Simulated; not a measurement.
# Fe4O8SrCr, PBE +U: a self-consistent calculation at fixed positions

Program: an electronic-structure code (development build), plane waves with its own PAW datasets. The cell is a known structure type with other elements put in, at an estimated volume. It was generated, and needn't be a real material.

## Input

Lengths are in Å, energies in eV and positions fractional. Keys for the starting density, mixing and convergence are left out.

```yaml
crystal:
  lattice:
    - [2.5955903, 4.4956909, 0.0]
    - [-2.5955903, 4.4956909, 0.0]
    - [0.0, 0.0, 7.70384325]
  atoms:
    - { symbol: Fe, position: [0.3333, 0.3334, 0.2293], spin: 4.0 }
    - { symbol: Fe, position: [0.3333, 0.3334, 0.7707], spin: 4.0 }
    - { symbol: Fe, position: [0.6667, 0.6666, 0.7707], spin: 4.0 }
    - { symbol: Fe, position: [0.6667, 0.6666, 0.2293], spin: -4.0 }
    - { symbol: O, position: [0.347, 0.653, 0.296], spin: 0.0 }
    - { symbol: O, position: [0.0, 0.347, 0.296], spin: 0.0 }
    - { symbol: O, position: [0.653, 0.0, 0.296], spin: 0.0 }
    - { symbol: O, position: [0.0, 0.653, 0.704], spin: 0.0 }
    - { symbol: O, position: [0.653, 0.347, 0.704], spin: 0.0 }
    - { symbol: O, position: [0.347, 0.0, 0.704], spin: 0.0 }
    - { symbol: O, position: [0.3333, 0.3334, 0.0], spin: 0.0 }
    - { symbol: O, position: [0.6667, 0.6666, 0.0], spin: 0.0 }
    - { symbol: Sr, position: [0.0, 0.0, 0.5], spin: 0.0 }
    - { symbol: Cr, position: [0.0, 0.0, 0.0], spin: -3.0 }
kpoints:
  mp_grid: { grid: [4, 4, 3], shift: [0.0, 0.0, 0.0] }
magnetization:
  spin_polarized: true
scf:
  occupations: { method: gaussian, width: 0.012 }
hamiltonian:
  pseudopotentials: { kind: paw }
  xc: pbe
  hubbard:
    projectors: all-electron-ortho-atomic
    sites:
      - { species: Cr, l: d, u_eff: 5.72 }
      - { species: Fe, l: d, u_eff: 3.17 }
basis:
  ecutwfc: 420
```

## Result

- Free energy: -29372.5116 eV per cell, -2098.0365 eV per atom (its zero depends on the PAW datasets)
- Energy extrapolated to zero smearing: -29372.5114 eV per cell
- Valence electrons: 136
- k-points at the start of the run: 26
- Spin: collinear
- Total spin moment of the cell: about -4.2 μB

Electrons near each atom are the smooth valence density's integral over a sphere (radii in Å: Fe 1.40, O 0.95, Sr 1.40, Cr 1.40). The spheres may overlap, only waves up to 11 Å⁻¹ are summed, and the values aren't ionic charges. The spin moments are the program's own, from other spheres that don't overlap.

| Atom | Electrons | Spin moment, μB |
|---|---|---|
| Fe 1 | 17.34 | 3.28 |
| Fe 2 | 17.33 | -3.22 |
| Fe 3 | 17.34 | 3.28 |
| Fe 4 | 17.33 | -3.22 |
| O 5 | 5.81 | 0.02 |
| O 6 | 5.81 | 0.03 |
| O 7 | 5.81 | 0.02 |
| O 8 | 5.81 | 0.03 |
| O 9 | 5.81 | 0.02 |
| O 10 | 5.81 | 0.02 |
| O 11 | 5.75 | 0.05 |
| O 12 | 5.75 | 0.05 |
| Sr 13 | 8.23 | 0.00 |
| Cr 14 | 12.52 | -4.24 |

Long-wave Fourier components of the smooth valence density, as its integral over the cell times exp(-iG·r), in electrons:

| h k l | d, Å | Re | Im |
|---|---|---|---|
| 0 0 1 | 7.704 | 13.7 | 0.00 |
| 0 1 0 | 4.496 | -15.4 | 0.00 |
| 1 0 0 | 4.496 | -15.4 | 0.00 |
| 1 1 0 | 4.496 | -15.4 | 0.00 |
| 0 1 1 | 3.883 | -3.38 | 0.00 |
| 0 1 -1 | 3.883 | -3.40 | 0.00 |
| 1 0 1 | 3.883 | -3.38 | 0.00 |
| 1 0 -1 | 3.883 | -3.37 | 0.00 |
| 1 1 1 | 3.883 | -3.36 | 0.00 |
| 1 1 -1 | 3.883 | -3.39 | 0.00 |
| 0 0 2 | 3.852 | -47.5 | 0.00 |
| 0 1 2 | 2.925 | 31.8 | 0.00 |
| 0 1 -2 | 2.925 | 31.8 | 0.00 |
| 1 0 2 | 2.925 | 31.8 | 0.00 |

This state isn't known to be the ground state.
